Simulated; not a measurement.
# HgI2, r2SCAN: a self-consistent calculation at fixed positions

Program: an electronic-structure code (development build), plane waves with its own PAW datasets. The system is an isolated atom, molecule or cluster in a periodic box.

## Input

Lengths are in Å, energies in eV and positions fractional. Keys for the starting density, mixing and convergence are left out.

```yaml
crystal:
  lattice:
    - [12.27835, 0.0, 0.0]
    - [0.0, 11.666111, 0.0]
    - [0.0, 0.0, 14.529027]
  atoms:
    - { symbol: Hg, position: [0.570448311, 0.547905408, 0.465436103] }
    - { symbol: I, position: [0.51404961, 0.543113547, 0.636989732] }
    - { symbol: I, position: [0.429551689, 0.452094592, 0.363010268] }
kpoints:
  mp_grid: { grid: [1, 1, 1], shift: [0.0, 0.0, 0.0] }
magnetization:
  spin_polarized: false
scf:
  occupations: { method: fermi_dirac }
  lower_state_search: "off"
hamiltonian:
  pseudopotentials: { kind: paw }
  xc: r2scan
basis:
  ecutwfc: 500
```

## Result

- Free energy: -28883.2768 eV per cell, -9627.7589 eV per atom (its zero depends on the PAW datasets)
- Energy extrapolated to zero smearing: -28883.2767 eV per cell
- Valence electrons: 54
- k-points at the start of the run: 1
- Spin: not polarised

Electrons near each atom are the smooth valence density's integral over a sphere (radii in Å: Hg 1.40, I 1.40). The spheres may overlap, only waves up to 11 Å⁻¹ are summed, and the values aren't ionic charges.

| Atom | Electrons |
|---|---|
| Hg 1 | 18.59 |
| I 2 | 15.08 |
| I 3 | 15.10 |

Long-wave Fourier components of the smooth valence density, as its integral over the cell times exp(-iG·r), in electrons:

| h k l | d, Å | Re | Im |
|---|---|---|---|
| 0 0 1 | 14.529 | -40.6 | -4.12 |
| 1 0 0 | 12.278 | -48.7 | 2.57 |
| 0 1 0 | 11.666 | -49.7 | 5.17 |
| 1 0 1 | 9.378 | 31.8 | -1.67 |
| 1 0 -1 | 9.378 | 41.0 | -6.73 |
| 0 1 1 | 9.097 | 31.7 | -1.35 |
| 0 1 -1 | 9.097 | 43.1 | -8.81 |
| 1 1 0 | 8.457 | 40.2 | -7.34 |
| 1 -1 0 | 8.457 | 49.5 | 2.49 |
| 1 1 1 | 7.309 | -20.4 | 7.98 |
| 1 1 -1 | 7.309 | -39.3 | 9.25 |
| 1 -1 1 | 7.309 | -38.3 | -4.69 |
| 1 -1 -1 | 7.309 | -36.3 | 3.13 |
| 0 0 2 | 7.264 | 11.8 | 7.46 |

This state isn't known to be the ground state.
